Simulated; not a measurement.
# Mo2Ru6, PBE: a self-consistent calculation at fixed positions

Program: an electronic-structure code (development build), plane waves with its own PAW datasets. The cell is a known structure type with other elements put in, at an estimated volume. It was generated, and needn't be a real material.

## Input

Lengths are in Å, energies in eV and positions fractional. Keys for the starting density, mixing and convergence are left out.

```yaml
crystal:
  lattice:
    - [2.712445, 4.698087, 0.0]
    - [-2.712445, 4.698087, 0.0]
    - [0.0, 0.0, 4.325196]
  atoms:
    - { symbol: Mo, position: [0.3333, 0.3334, 0.25] }
    - { symbol: Mo, position: [0.6666, 0.6667, 0.75] }
    - { symbol: Ru, position: [0.833, 0.833, 0.25] }
    - { symbol: Ru, position: [0.167, 0.666, 0.75] }
    - { symbol: Ru, position: [0.334, 0.833, 0.25] }
    - { symbol: Ru, position: [0.167, 0.167, 0.75] }
    - { symbol: Ru, position: [0.833, 0.334, 0.25] }
    - { symbol: Ru, position: [0.666, 0.167, 0.75] }
kpoints:
  mp_grid: { grid: [4, 4, 4], shift: [0.0, 0.0, 0.5] }
magnetization:
  spin_polarized: false
scf:
  occupations: { method: fermi_dirac }
  lower_state_search: "off"
hamiltonian:
  pseudopotentials: { kind: paw }
  xc: pbe
basis:
  ecutwfc: 420
```

## Result

- Free energy: -45184.5738 eV per cell, -5648.0717 eV per atom (its zero depends on the PAW datasets)
- Energy extrapolated to zero smearing: -45184.4394 eV per cell
- Valence electrons: 124
- k-points at the start of the run: 14
- Spin: not polarised

Electrons near each atom are the smooth valence density's integral over a sphere (radii in Å: Mo 1.40, Ru 1.40). The spheres may overlap, only waves up to 11 Å⁻¹ are summed, and the values aren't ionic charges.

| Atom | Electrons |
|---|---|
| Mo 1 | 12.97 |
| Mo 2 | 12.97 |
| Ru 3 | 15.49 |
| Ru 4 | 15.49 |
| Ru 5 | 15.49 |
| Ru 6 | 15.49 |
| Ru 7 | 15.49 |
| Ru 8 | 15.49 |

Long-wave Fourier components of the smooth valence density, as its integral over the cell times exp(-iG·r), in electrons:

| h k l | d, Å | Re | Im |
|---|---|---|---|
| 0 1 0 | 4.698 | 1.87 | 0.00 |
| 1 0 0 | 4.698 | 1.87 | 0.00 |
| 1 1 0 | 4.698 | 1.88 | 0.00 |
| 0 1 1 | 3.182 | 3.53 | 0.00 |
| 0 1 -1 | 3.182 | -3.53 | 0.00 |
| 1 0 1 | 3.182 | 3.53 | 0.00 |
| 1 0 -1 | 3.182 | -3.53 | 0.00 |
| 1 1 1 | 3.182 | -3.53 | 0.00 |
| 1 1 -1 | 3.182 | 3.53 | 0.00 |
| 1 -1 0 | 2.712 | -3.71 | 0.01 |
| 1 2 0 | 2.712 | -3.71 | 0.00 |
| 2 1 0 | 2.712 | -3.71 | 0.00 |
| 0 2 0 | 2.349 | -27.6 | 0.00 |
| 2 0 0 | 2.349 | -27.6 | 0.00 |

This state isn't known to be the ground state.
